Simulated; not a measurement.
# Nb2Sb4Ni2Cl4, a composed functional: a self-consistent calculation at fixed positions

Program: an electronic-structure code (development build), plane waves with its own PAW datasets. The cell is a stack of two films. It was generated, and needn't be a real material.

## Input

Lengths are in Å, energies in eV and positions fractional. Keys for the starting density, mixing and convergence are left out.

```yaml
crystal:
  lattice:
    - [7.720607, -0.203037, 0.200241]
    - [0.732777, 3.400203, -0.036589]
    - [0.266912, -0.172041, 10.23681]
  atoms:
    - { symbol: Nb, position: [0.140911, 0.686666, 0.301874] }
    - { symbol: Nb, position: [0.55595, 0.403311, 0.164915] }
    - { symbol: Sb, position: [0.272561, 0.115694, 0.078001] }
    - { symbol: Sb, position: [0.417938, 0.065969, 0.379261] }
    - { symbol: Sb, position: [0.81528, 0.264041, 0.35454] }
    - { symbol: Sb, position: [0.870057, 0.808451, 0.135357] }
    - { symbol: Ni, position: [0.023328, 0.58687, 0.519956] }
    - { symbol: Ni, position: [0.732451, 0.282031, 0.775749] }
    - { symbol: Cl, position: [0.695881, 0.906769, 0.572506] }
    - { symbol: Cl, position: [0.409242, 0.469395, 0.841323] }
    - { symbol: Cl, position: [0.044503, 0.255756, 0.686055] }
    - { symbol: Cl, position: [0.771839, 0.757479, 0.899942] }
kpoints:
  mp_grid: { grid: [3, 5, 2], shift: [0.5, 0.0, 0.5] }
magnetization:
  spin_polarized: false
scf:
  occupations: { method: methfessel_paxton, width: 0.0203 }
  lower_state_search: "off"
hamiltonian:
  pseudopotentials: { kind: paw }
  xc: { exchange: { pbe: 0.87, slater: 0.13 }, correlation: pbe }
basis:
  ecutwfc: 420
```

## Result

- Free energy: -50838.6910 eV per cell, -4236.5576 eV per atom (its zero depends on the PAW datasets)
- Energy extrapolated to zero smearing: -50838.6910 eV per cell
- Valence electrons: 150
- k-points at the start of the run: 15
- Spin: not polarised

Electrons near each atom are the smooth valence density's integral over a sphere (radii in Å: Nb 1.40, Sb 1.40, Ni 1.38, Cl 1.28). The spheres may overlap, only waves up to 11 Å⁻¹ are summed, and the values aren't ionic charges.

| Atom | Electrons |
|---|---|
| Nb 1 | 11.38 |
| Nb 2 | 11.25 |
| Sb 3 | 13.08 |
| Sb 4 | 13.15 |
| Sb 5 | 13.20 |
| Sb 6 | 13.28 |
| Ni 7 | 17.68 |
| Ni 8 | 17.55 |
| Cl 9 | 6.20 |
| Cl 10 | 6.11 |
| Cl 11 | 6.29 |
| Cl 12 | 6.37 |

Long-wave Fourier components of the smooth valence density, as its integral over the cell times exp(-iG·r), in electrons:

| h k l | d, Å | Re | Im |
|---|---|---|---|
| 0 0 1 | 10.223 | -8.91 | -22.4 |
| 1 0 0 | 7.581 | 12.0 | 18.5 |
| 1 0 1 | 6.263 | -33.9 | 1.64 |
| 1 0 -1 | 5.929 | -1.04 | -0.33 |
| 0 0 2 | 5.111 | -11.2 | 2.12 |
| 1 0 2 | 4.355 | 6.78 | -26.6 |
| 1 0 -2 | 4.130 | 13.5 | -6.02 |
| 2 0 0 | 3.790 | -9.94 | 8.93 |
| 2 0 1 | 3.622 | -10.3 | 0.21 |
| 2 0 -1 | 3.489 | -33.3 | 16.2 |
| 0 1 0 | 3.417 | -6.02 | -13.5 |
| 0 0 3 | 3.408 | -15.7 | -22.5 |
| 1 1 0 | 3.358 | -4.22 | 15.4 |
| 0 1 -1 | 3.272 | -2.70 | 6.73 |

This state isn't known to be the ground state.
